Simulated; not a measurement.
# Ho2Si4Mn4, PBE: a self-consistent calculation at fixed positions

Program: an electronic-structure code (development build), plane waves with its own PAW datasets. The cell is strained, with displaced atoms. It was generated, and needn't be a real material.

## Input

Lengths are in Å, energies in eV and positions fractional. Keys for the starting density, mixing and convergence are left out.

```yaml
crystal:
  lattice:
    - [-1.93431, 1.974766, 5.244737]
    - [3.934651, -0.013041, 0.029652]
    - [-0.026081, 7.826621, 0.017386]
  atoms:
    - { symbol: Ho, position: [0.959861, 0.95723, 0.013913] }
    - { symbol: Ho, position: [0.996768, 0.033843, 0.489804] }
    - { symbol: Si, position: [0.69702, 0.347683, 0.317667] }
    - { symbol: Si, position: [0.752112, 0.359317, 0.814786] }
    - { symbol: Si, position: [0.257684, 0.630393, 0.188548] }
    - { symbol: Si, position: [0.2296, 0.655787, 0.695347] }
    - { symbol: Mn, position: [0.507174, 0.244119, 0.619539] }
    - { symbol: Mn, position: [0.503419, 0.271209, 0.135687] }
    - { symbol: Mn, position: [0.463383, 0.719722, 0.882467] }
    - { symbol: Mn, position: [0.514697, 0.808952, 0.398578] }
kpoints:
  mp_grid: { grid: [4, 5, 3], shift: [0.0, 0.5, 0.0] }
magnetization:
  spin_polarized: false
scf:
  occupations: { method: fermi_dirac }
  lower_state_search: "off"
hamiltonian:
  pseudopotentials: { kind: paw }
  xc: pbe
basis:
  ecutwfc: 420
```

## Result

- Free energy: -40775.5228 eV per cell, -4077.5523 eV per atom (its zero depends on the PAW datasets)
- Energy extrapolated to zero smearing: -40774.6778 eV per cell
- Valence electrons: 118
- k-points at the start of the run: 31
- Spin: not polarised

Electrons near each atom are the smooth valence density's integral over a sphere (radii in Å: Ho 1.40, Si 1.40, Mn 1.40). The spheres may overlap, only waves up to 11 Å⁻¹ are summed, and the values aren't ionic charges.

| Atom | Electrons |
|---|---|
| Ho 1 | 18.97 |
| Ho 2 | 18.95 |
| Si 3 | 4.40 |
| Si 4 | 3.63 |
| Si 5 | 3.69 |
| Si 6 | 3.76 |
| Mn 7 | 14.91 |
| Mn 8 | 15.04 |
| Mn 9 | 14.77 |
| Mn 10 | 15.13 |

Long-wave Fourier components of the smooth valence density, as the integral over the cell of the density times exp(-iG·r), in electrons:

| h k l | d, Å | Re | Im |
|---|---|---|---|
| 0 0 1 | 7.324 | -1.87 | -2.75 |
| 1 0 0 | 5.255 | -18.1 | 3.78 |
| 1 0 1 | 5.232 | 4.50 | -0.73 |
| 0 1 0 | 3.703 | 26.5 | -0.14 |
| 1 0 -1 | 3.696 | -1.14 | 1.66 |
| 1 0 2 | 3.673 | 24.7 | 4.10 |
| 1 -1 0 | 3.666 | 21.7 | 2.45 |
| 0 0 2 | 3.662 | 29.2 | -0.86 |
| 1 -1 1 | 3.470 | 2.41 | -5.78 |
| 0 1 1 | 3.467 | -8.69 | 3.20 |
| 0 1 -1 | 3.163 | -4.32 | 11.7 |
| 1 -1 -1 | 3.116 | 5.36 | -0.17 |
| 2 0 1 | 2.808 | -7.23 | 8.64 |
| 1 -1 2 | 2.784 | -11.6 | 3.31 |

This state isn't known to be the ground state. Spin polarisation was switched off, and a magnetic state may lie much lower.
